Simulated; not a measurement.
# Pb2Au2, PBE0: a self-consistent calculation at fixed positions

Program: an electronic-structure code (development build), plane waves with its own PAW datasets. The cell is a known structure type with other elements put in, at an estimated volume. It was generated, and needn't be a real material.

## Input

Lengths are in Å, energies in eV and positions fractional. Keys for the starting density, mixing and convergence are left out.

```yaml
crystal:
  lattice:
    - [4.437963, 0.0, 0.0]
    - [0.0, 4.437963, 0.0]
    - [0.0, 0.0, 5.62097]
  atoms:
    - { symbol: Pb, position: [0.0, 0.5, 0.2336] }
    - { symbol: Pb, position: [0.5, 0.0, 0.7664] }
    - { symbol: Au, position: [0.0, 0.0, 0.0] }
    - { symbol: Au, position: [0.5, 0.5, 0.0] }
kpoints:
  mp_grid: { grid: [3, 3, 2], shift: [0, 0, 0] }
magnetization:
  spin_polarized: false
scf:
  occupations: { method: gaussian, width: 0.0681 }
hamiltonian:
  pseudopotentials: { kind: paw }
  xc: pbe0
basis:
  ecutwfc: 420
```

## Result

The hybrid ran on the mesh above. Its free energy and density were then corrected to a 4×4×3 mesh, by adding the change that a PBE run showed between the two meshes.

- Free energy: -50110.1400 eV per cell, -12527.5350 eV per atom (its zero depends on the PAW datasets)
- Valence electrons: 66
- k-points at the start of the run: 6
- Spin: not polarised

Electrons near each atom are the smooth valence density's integral over a sphere (radii in Å: Pb 1.40, Au 1.40). The spheres may overlap, only waves up to 11 Å⁻¹ are summed, and the values aren't ionic charges.

| Atom | Electrons |
|---|---|
| Pb 1 | 12.31 |
| Pb 2 | 12.31 |
| Au 3 | 18.18 |
| Au 4 | 18.18 |

Long-wave Fourier components of the smooth valence density, as its integral over the cell times exp(-iG·r), in electrons:

| h k l | d, Å | Re | Im |
|---|---|---|---|
| 0 0 1 | 5.621 | 35.0 | 0.00 |
| 0 1 1 | 3.483 | 0.00 | 17.0 |
| 0 1 -1 | 3.483 | 0.00 | -17.0 |
| 1 0 1 | 3.483 | 0.00 | -17.0 |
| 1 0 -1 | 3.483 | 0.00 | 17.0 |
| 1 1 0 | 3.138 | 8.69 | 0.00 |
| 1 -1 0 | 3.138 | 8.69 | 0.00 |
| 0 0 2 | 2.811 | 8.39 | 0.00 |
| 1 1 1 | 2.740 | 20.2 | 0.00 |
| 1 1 -1 | 2.740 | 20.2 | 0.00 |
| 1 -1 1 | 2.740 | 20.2 | 0.00 |
| 1 -1 -1 | 2.740 | 20.2 | 0.00 |
| 0 1 2 | 2.374 | 0.00 | 2.26 |
| 0 1 -2 | 2.374 | 0.00 | -2.26 |

This state isn't known to be the ground state.
